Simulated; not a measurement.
# Y3Ba3Mg3, r2SCAN: a self-consistent calculation at fixed positions

Program: an electronic-structure code (development build), plane waves with its own PAW datasets. The cell is a known structure type with other elements put in, at an estimated volume. It was generated, and needn't be a real material.

## Input

Lengths are in Å, energies in eV and positions fractional. Keys for the starting density, mixing and convergence are left out.

```yaml
crystal:
  lattice:
    - [3.958986, 6.857163, 0.0]
    - [-3.958986, 6.857163, 0.0]
    - [0.0, 0.0, 4.815226]
  atoms:
    - { symbol: "Y", position: [0.57308, 0.42692, 0.5] }
    - { symbol: "Y", position: [0.42692, 0.0, 0.5] }
    - { symbol: "Y", position: [0.0, 0.57308, 0.5] }
    - { symbol: Ba, position: [0.3333, 0.3334, 0.0] }
    - { symbol: Ba, position: [0.6667, 0.6666, 0.0] }
    - { symbol: Ba, position: [0.0, 0.0, 0.5] }
    - { symbol: Mg, position: [0.2443, 0.7557, 0.0] }
    - { symbol: Mg, position: [0.7557, 0.0, 0.0] }
    - { symbol: Mg, position: [0.0, 0.2443, 0.0] }
kpoints:
  mp_grid: { grid: [3, 3, 4], shift: [0.0, 0.0, 0.0] }
magnetization:
  spin_polarized: false
scf:
  occupations: { method: fermi_dirac }
  lower_state_search: "off"
hamiltonian:
  pseudopotentials: { kind: paw }
  xc: r2scan
basis:
  ecutwfc: 500
```

## Result

- Free energy: -35247.4197 eV per cell, -3916.3800 eV per atom (its zero depends on the PAW datasets)
- Energy extrapolated to zero smearing: -35247.2749 eV per cell
- Valence electrons: 93
- k-points at the start of the run: 12
- Spin: not polarised

Electrons near each atom are the smooth valence density's integral over a sphere (radii in Å: Y 1.40, Ba 1.40, Mg 1.40). The spheres may overlap, only waves up to 11 Å⁻¹ are summed, and the values aren't ionic charges.

| Atom | Electrons |
|---|---|
| Y 1 | 8.83 |
| Y 2 | 8.82 |
| Y 3 | 8.83 |
| Ba 4 | 7.59 |
| Ba 5 | 7.59 |
| Ba 6 | 7.57 |
| Mg 7 | 8.99 |
| Mg 8 | 8.99 |
| Mg 9 | 8.99 |

Long-wave Fourier components of the smooth valence density, as its integral over the cell times exp(-iG·r), in electrons:

| h k l | d, Å | Re | Im |
|---|---|---|---|
| 0 1 0 | 6.857 | 2.44 | 0.00 |
| 1 0 0 | 6.857 | 2.45 | 0.00 |
| 1 1 0 | 6.857 | 2.45 | 0.00 |
| 0 0 1 | 4.815 | 8.22 | 0.00 |
| 1 -1 0 | 3.959 | -0.07 | 4.11 |
| 1 2 0 | 3.959 | -0.07 | 4.11 |
| 2 1 0 | 3.959 | -0.07 | -4.11 |
| 0 1 1 | 3.941 | 3.74 | 0.00 |
| 0 1 -1 | 3.941 | 3.74 | 0.00 |
| 1 0 1 | 3.941 | 3.74 | 0.00 |
| 1 0 -1 | 3.941 | 3.74 | 0.00 |
| 1 1 1 | 3.941 | 3.74 | 0.00 |
| 1 1 -1 | 3.941 | 3.74 | 0.00 |
| 0 2 0 | 3.429 | 5.68 | 0.00 |

This state isn't known to be the ground state.
